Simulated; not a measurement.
# Bi5Sr, PBE with spin-orbit coupling: a self-consistent calculation at fixed positions

Program: an electronic-structure code (development build), plane waves with its own PAW datasets. The cell is a known structure type with other elements put in, at an estimated volume. It was generated, and needn't be a real material.

## Input

Lengths are in Å, energies in eV and positions fractional. Keys for the starting density, mixing and convergence are left out.

```yaml
crystal:
  lattice:
    - [6.617688, 0.0, 0.0]
    - [-3.308844, 5.731086, 0.0]
    - [0.0, 0.0, 5.104463]
  atoms:
    - { symbol: Bi, position: [0.3333, 0.6667, 0.0] }
    - { symbol: Bi, position: [0.6666, 0.3333, 0.0] }
    - { symbol: Sr, position: [0.0, 0.0, 0.0] }
    - { symbol: Bi, position: [0.5, 0.0, 0.5] }
    - { symbol: Bi, position: [0.5, 0.5, 0.5] }
    - { symbol: Bi, position: [0.0, 0.5, 0.5] }
kpoints:
  mp_grid: { grid: [3, 3, 4], shift: [0.0, 0.0, 0.0] }
magnetization:
  noncollinear: true
  spin_orbit: true
scf:
  occupations: { method: fermi_dirac }
hamiltonian:
  pseudopotentials: { kind: paw_fr }
  xc: pbe
basis:
  ecutwfc: 420
```

## Result

- Free energy: -65736.5600 eV per cell, -10956.0933 eV per atom (its zero depends on the PAW datasets)
- Energy extrapolated to zero smearing: -65736.4925 eV per cell
- Valence electrons: 85
- k-points at the start of the run: 12
- Spin: spinor wavefunctions, with every site's spin moment under 0.01 μB

Electrons near each atom are the smooth valence density's integral over a sphere (radii in Å: Bi 1.40, Sr 1.40). The spheres may overlap, only waves up to 11 Å⁻¹ are summed, and the values aren't ionic charges.

| Atom | Electrons |
|---|---|
| Bi 1 | 12.95 |
| Bi 2 | 12.95 |
| Sr 3 | 7.94 |
| Bi 4 | 12.91 |
| Bi 5 | 12.91 |
| Bi 6 | 12.91 |

Long-wave Fourier components of the smooth valence density, as its integral over the cell times exp(-iG·r), in electrons:

| h k l | d, Å | Re | Im |
|---|---|---|---|
| 0 1 0 | 5.731 | -17.1 | 0.00 |
| 1 0 0 | 5.731 | -17.1 | 0.00 |
| 1 -1 0 | 5.731 | -17.1 | 0.00 |
| 0 0 1 | 5.104 | -4.44 | 0.00 |
| 0 1 1 | 3.812 | 5.75 | 0.00 |
| 0 1 -1 | 3.812 | 5.75 | 0.00 |
| 1 0 1 | 3.812 | 5.75 | 0.00 |
| 1 0 -1 | 3.812 | 5.75 | 0.00 |
| 1 -1 1 | 3.812 | 5.75 | 0.00 |
| 1 -1 -1 | 3.812 | 5.75 | 0.00 |
| 1 1 0 | 3.309 | 13.7 | 0.01 |
| 1 -2 0 | 3.309 | 13.7 | 0.01 |
| 2 -1 0 | 3.309 | 13.7 | 0.01 |
| 0 2 0 | 2.865 | 19.3 | 0.00 |

This state isn't known to be the ground state.
